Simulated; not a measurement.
# Tl2Ge, PBE: a self-consistent calculation at fixed positions

Program: an electronic-structure code (development build), plane waves with its own PAW datasets. The cell is a crystal's, with a point defect. It was generated, and needn't be a real material.

## Input

Lengths are in Å, energies in eV and positions fractional. Keys for the starting density, mixing and convergence are left out.

```yaml
crystal:
  lattice:
    - [4.856591, 0.003211, 0.002762]
    - [0.003211, 4.841875, 0.01423]
    - [0.002364, 0.012179, 4.14859]
  atoms:
    - { symbol: Tl, position: [0.471759, 0.522004, 0.00152] }
    - { symbol: Ge, position: [0.983891, 0.529318, 0.465825] }
    - { symbol: Tl, position: [0.999938, 0.967802, 0.015278] }
kpoints:
  mp_grid: { grid: [4, 4, 4], shift: [0.0, 0.0, 0.5] }
magnetization:
  spin_polarized: false
scf:
  occupations: { method: fermi_dirac }
  lower_state_search: "off"
hamiltonian:
  pseudopotentials: { kind: paw }
  xc: pbe
basis:
  ecutwfc: 420
```

## Result

- Free energy: -27182.2276 eV per cell, -9060.7425 eV per atom (its zero depends on the PAW datasets)
- Energy extrapolated to zero smearing: -27182.1877 eV per cell
- Valence electrons: 40
- k-points at the start of the run: 32
- Spin: not polarised

Electrons near each atom are the smooth valence density's integral over a sphere (radii in Å: Tl 1.40, Ge 1.40). The spheres may overlap, only waves up to 11 Å⁻¹ are summed, and the values aren't ionic charges.

| Atom | Electrons |
|---|---|
| Tl 1 | 11.22 |
| Ge 2 | 12.59 |
| Tl 3 | 11.22 |

Long-wave Fourier components of the smooth valence density, as its integral over the cell times exp(-iG·r), in electrons:

| h k l | d, Å | Re | Im |
|---|---|---|---|
| 1 0 0 | 4.857 | 12.0 | -0.55 |
| 0 1 0 | 4.842 | -11.8 | 5.51 |
| 0 0 1 | 4.149 | 7.06 | -3.32 |
| 1 1 0 | 3.431 | 5.27 | 2.74 |
| 1 -1 0 | 3.427 | 5.26 | -2.04 |
| 0 1 1 | 3.159 | 9.87 | 2.15 |
| 1 0 1 | 3.156 | -9.27 | -4.98 |
| 1 0 -1 | 3.153 | -9.67 | 0.47 |
| 0 1 -1 | 3.141 | 8.76 | -0.78 |
| 1 1 1 | 2.651 | 20.7 | 1.96 |
| 1 -1 -1 | 2.646 | 20.4 | 1.91 |
| 1 -1 1 | 2.638 | 19.1 | 4.31 |
| 1 1 -1 | 2.638 | 20.0 | -0.59 |
| 2 0 0 | 2.428 | 18.4 | 3.50 |

This state isn't known to be the ground state.
